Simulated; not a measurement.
# LuIrNaBeH3, a composed functional: a self-consistent calculation at fixed positions

Program: an electronic-structure code (development build), plane waves with its own PAW datasets. The cell is a stack of two films. It was generated, and needn't be a real material.

## Input

Lengths are in Å, energies in eV and positions fractional. Keys for the starting density, mixing and convergence are left out.

```yaml
crystal:
  lattice:
    - [3.417189, 0.085966, -0.011297]
    - [0.085966, 3.508084, -0.050738]
    - [-0.019533, -0.087728, 6.158096]
  atoms:
    - { symbol: Lu, position: [0.235569, 0.202205, 0.210461] }
    - { symbol: Ir, position: [0.709785, 0.711216, 0.228689] }
    - { symbol: Na, position: [0.839324, 0.466684, 0.609415] }
    - { symbol: Be, position: [0.255809, 0.972478, 0.853305] }
    - { symbol: H, position: [0.343203, 0.993672, 0.607005] }
    - { symbol: H, position: [0.801326, 0.047706, 0.854424] }
    - { symbol: H, position: [0.281452, 0.4542, 0.868738] }
kpoints:
  mp_grid: { grid: [5, 5, 3], shift: [0.0, 0.5, 0.5] }
magnetization:
  spin_polarized: false
scf:
  occupations: { method: fermi_dirac, width: 0.0318 }
  lower_state_search: "off"
hamiltonian:
  pseudopotentials: { kind: paw }
  xc: { exchange: { rpw86: 0.69, slater: 0.31 }, correlation: pbesol }
basis:
  ecutwfc: 420
```

## Result

- Free energy: -28207.7071 eV per cell, -4029.6724 eV per atom (its zero depends on the PAW datasets)
- Energy extrapolated to zero smearing: -28207.7060 eV per cell
- Valence electrons: 56
- k-points at the start of the run: 38
- Spin: not polarised

Electrons near each atom are the smooth valence density's integral over a sphere (radii in Å: Lu 1.40, Ir 1.40, Na 1.40, Be 1.31, H 0.66). The spheres may overlap, only waves up to 11 Å⁻¹ are summed, and the values aren't ionic charges.

| Atom | Electrons |
|---|---|
| Lu 1 | 23.85 |
| Ir 2 | 16.54 |
| Na 3 | 8.57 |
| Be 4 | 2.15 |
| H 5 | 0.66 |
| H 6 | 0.65 |
| H 7 | 0.66 |

Long-wave Fourier components of the smooth valence density, as its integral over the cell times exp(-iG·r), in electrons:

| h k l | d, Å | Re | Im |
|---|---|---|---|
| 0 0 1 | 6.156 | 2.53 | -28.2 |
| 0 1 0 | 3.504 | -2.59 | -8.46 |
| 1 0 0 | 3.414 | 2.24 | -2.94 |
| 0 1 -1 | 3.083 | 10.9 | 3.71 |
| 0 0 2 | 3.078 | -24.4 | -16.4 |
| 0 1 1 | 3.009 | 0.52 | -7.69 |
| 1 0 -1 | 2.993 | 7.46 | -10.3 |
| 1 0 1 | 2.979 | -12.0 | -4.13 |
| 1 1 0 | 2.508 | -23.4 | -15.2 |
| 1 -1 0 | 2.387 | 17.8 | -6.89 |
| 0 1 -2 | 2.346 | 2.32 | 1.52 |
| 1 1 -1 | 2.343 | 3.41 | -14.8 |
| 1 1 1 | 2.303 | -7.70 | 21.2 |
| 1 0 -2 | 2.292 | 1.52 | 9.46 |

This state isn't known to be the ground state.
